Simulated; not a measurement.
# Ca3NP, PBE: a self-consistent calculation at fixed positions

Program: an electronic-structure code (development build), plane waves with its own PAW datasets. The cell is strained, with displaced atoms. It was generated, and needn't be a real material.

## Input

Lengths are in Å, energies in eV and positions fractional. Keys for the starting density, mixing and convergence are left out.

```yaml
crystal:
  lattice:
    - [4.704135, -0.03564, 0.062324]
    - [-0.03564, 4.77191, 0.074176]
    - [0.062324, 0.074176, 4.576468]
  atoms:
    - { symbol: Ca, position: [0.000772, 0.537996, 0.494721] }
    - { symbol: Ca, position: [0.547926, 0.016724, 0.481115] }
    - { symbol: Ca, position: [0.480325, 0.495781, 0.975706] }
    - { symbol: "N", position: [0.536414, 0.508927, 0.516859] }
    - { symbol: P, position: [0.990706, 0.009359, 0.984562] }
kpoints:
  mp_grid: { grid: [4, 4, 4], shift: [0.5, 0.0, 0.5] }
magnetization:
  spin_polarized: false
scf:
  occupations: { method: fermi_dirac }
  lower_state_search: "off"
hamiltonian:
  pseudopotentials: { kind: paw }
  xc: pbe
basis:
  ecutwfc: 420
```

## Result

- Free energy: -6595.0468 eV per cell, -1319.0094 eV per atom (its zero depends on the PAW datasets)
- Energy extrapolated to zero smearing: -6595.0467 eV per cell
- Valence electrons: 40
- k-points at the start of the run: 32
- Spin: not polarised

Electrons near each atom are the smooth valence density's integral over a sphere (radii in Å: Ca 1.40, N 1.02, P 1.39). The spheres may overlap, only waves up to 11 Å⁻¹ are summed, and the values aren't ionic charges.

| Atom | Electrons |
|---|---|
| Ca 1 | 8.65 |
| Ca 2 | 8.59 |
| Ca 3 | 8.72 |
| N 4 | 4.88 |
| P 5 | 4.33 |

Long-wave Fourier components of the smooth valence density, as its integral over the cell times exp(-iG·r), in electrons:

| h k l | d, Å | Re | Im |
|---|---|---|---|
| 0 1 0 | 4.770 | -8.48 | 0.85 |
| 1 0 0 | 4.702 | -8.12 | 2.54 |
| 0 0 1 | 4.574 | -8.60 | 0.83 |
| 1 -1 0 | 3.375 | 0.37 | -0.04 |
| 0 1 1 | 3.355 | 0.06 | -2.99 |
| 1 0 1 | 3.324 | -0.02 | -3.89 |
| 1 1 0 | 3.323 | 0.57 | 3.70 |
| 0 1 -1 | 3.249 | -0.03 | 0.33 |
| 1 0 -1 | 3.235 | -0.57 | -2.58 |
| 1 1 1 | 2.743 | 13.5 | 0.37 |
| 1 -1 -1 | 2.720 | 13.3 | -0.60 |
| 1 -1 1 | 2.712 | 13.4 | 3.42 |
| 1 1 -1 | 2.636 | 12.4 | -3.46 |
| 0 2 0 | 2.385 | 16.5 | -3.18 |

This state isn't known to be the ground state.
